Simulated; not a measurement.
# YSn2, LDA: a self-consistent calculation at fixed positions

Program: an electronic-structure code (development build), plane waves with its own PAW datasets. The cell is a known structure type with other elements put in, then strained and with its atoms displaced. It was generated, and needn't be a real material.

## Input

Lengths are in Å, energies in eV and positions fractional. Keys for the starting density, mixing and convergence are left out.

```yaml
crystal:
  lattice:
    - [-0.035216, 3.781557, 0.013816]
    - [3.75053, -0.035216, 0.017069]
    - [1.834727, 1.85461, -4.970569]
  atoms:
    - { symbol: "Y", position: [0.019247, 0.022964, 0.016317] }
    - { symbol: Sn, position: [0.274452, 0.350105, 0.343644] }
    - { symbol: Sn, position: [0.621405, 0.687472, 0.695738] }
kpoints:
  mp_grid: { grid: [5, 5, 4], shift: [0.5, 0.5, 0.0] }
magnetization:
  spin_polarized: false
scf:
  occupations: { method: fermi_dirac }
  lower_state_search: "off"
hamiltonian:
  pseudopotentials: { kind: paw }
  xc: lda
basis:
  ecutwfc: 420
```

## Result

- Free energy: -15505.7360 eV per cell, -5168.5787 eV per atom (its zero depends on the PAW datasets)
- Energy extrapolated to zero smearing: -15505.6803 eV per cell
- Valence electrons: 39
- k-points at the start of the run: 51
- Spin: not polarised

Electrons near each atom are the smooth valence density's integral over a sphere (radii in Å: Y 1.40, Sn 1.40). The spheres may overlap, only waves up to 11 Å⁻¹ are summed, and the values aren't ionic charges.

| Atom | Electrons |
|---|---|
| Y 1 | 9.05 |
| Sn 2 | 12.38 |
| Sn 3 | 12.37 |

Long-wave Fourier components of the smooth valence density, as its integral over the cell times exp(-iG·r), in electrons:

| h k l | d, Å | Re | Im |
|---|---|---|---|
| 0 0 1 | 4.986 | -1.93 | 0.41 |
| 1 0 0 | 3.544 | -1.93 | -3.58 |
| 1 0 1 | 3.527 | -4.55 | -3.63 |
| 0 1 0 | 3.521 | -2.84 | 0.16 |
| 0 1 1 | 3.499 | -4.05 | 0.96 |
| 1 -1 0 | 2.688 | 17.8 | 6.44 |
| 1 1 1 | 2.638 | 18.4 | -0.35 |
| 1 0 -1 | 2.506 | 16.5 | 5.90 |
| 0 1 -1 | 2.499 | 17.7 | -0.10 |
| 0 0 2 | 2.493 | -3.91 | 1.16 |
| 1 0 2 | 2.487 | 17.2 | -0.24 |
| 0 1 2 | 2.476 | 16.3 | -6.16 |
| 1 -1 1 | 2.367 | -1.32 | -1.97 |
| 1 -1 -1 | 2.365 | -1.35 | -2.76 |

This state isn't known to be the ground state.
